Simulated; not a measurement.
# S6PdHf2, PBE0: a self-consistent calculation at fixed positions

Program: an electronic-structure code (development build), plane waves with its own PAW datasets. The cell is a known structure type with other elements put in, then strained and with its atoms displaced. It was generated, and needn't be a real material.

## Input

Lengths are in Å, energies in eV and positions fractional. Keys for the starting density, mixing and convergence are left out.

```yaml
crystal:
  lattice:
    - [-0.008166, 3.27699, 0.04844]
    - [5.955979, -1.653203, 0.038741]
    - [-1.688286, 1.509386, -9.112119]
  atoms:
    - { symbol: S, position: [0.025487, 0.756828, 0.748547] }
    - { symbol: S, position: [0.048564, 0.225333, 0.234643] }
    - { symbol: Pd, position: [0.975707, 0.990847, 0.984891] }
    - { symbol: S, position: [0.824572, 0.699693, 0.123785] }
    - { symbol: S, position: [0.301607, 0.306748, 0.84087] }
    - { symbol: Hf, position: [0.391695, 0.933931, 0.300134] }
    - { symbol: Hf, position: [0.736735, 0.058648, 0.669223] }
    - { symbol: S, position: [0.328069, 0.220852, 0.531976] }
    - { symbol: S, position: [0.667222, 0.757629, 0.44732] }
kpoints:
  mp_grid: { grid: [4, 2, 1], shift: [0, 0, 0] }
magnetization:
  spin_polarized: false
scf:
  occupations: { method: fermi_dirac, width: 0.1193 }
hamiltonian:
  pseudopotentials: { kind: paw }
  xc: pbe0
basis:
  ecutwfc: 420
```

## Result

The hybrid ran on the mesh above. Its free energy and density were then corrected to a 6×3×2 mesh, by adding the change that a PBE run showed between the two meshes.

- Free energy: -43837.2028 eV per cell, -4870.8003 eV per atom (its zero depends on the PAW datasets)
- Valence electrons: 106
- k-points at the start of the run: 6
- Spin: not polarised

Electrons near each atom are the smooth valence density's integral over a sphere (radii in Å: S 1.32, Pd 1.40, Hf 1.40). The spheres may overlap, only waves up to 11 Å⁻¹ are summed, and the values aren't ionic charges.

| Atom | Electrons |
|---|---|
| S 1 | 5.28 |
| S 2 | 5.33 |
| Pd 3 | 17.31 |
| S 4 | 5.39 |
| S 5 | 5.31 |
| Hf 6 | 24.24 |
| Hf 7 | 24.29 |
| S 8 | 5.60 |
| S 9 | 5.53 |

Long-wave Fourier components of the smooth valence density, as its integral over the cell times exp(-iG·r), in electrons:

| h k l | d, Å | Re | Im |
|---|---|---|---|
| 0 0 1 | 9.115 | -5.78 | -0.18 |
| 0 1 0 | 5.842 | 56.9 | 2.09 |
| 0 1 -1 | 5.412 | -19.6 | 2.93 |
| 0 0 2 | 4.558 | -16.8 | -3.10 |
| 0 1 1 | 4.539 | 11.0 | 1.78 |
| 0 1 -2 | 3.983 | -1.95 | 1.87 |
| 0 1 2 | 3.299 | -18.2 | -3.51 |
| 1 0 0 | 3.142 | -0.41 | 6.92 |
| 1 -1 1 | 3.129 | 5.71 | 3.69 |
| 1 -1 0 | 3.104 | -2.84 | 10.1 |
| 1 0 1 | 3.059 | -1.54 | 8.58 |
| 0 0 3 | 3.038 | 34.1 | 10.4 |
| 0 2 -1 | 2.951 | -15.4 | 2.20 |
| 0 1 -3 | 2.936 | 34.5 | -10.3 |

This state isn't known to be the ground state.
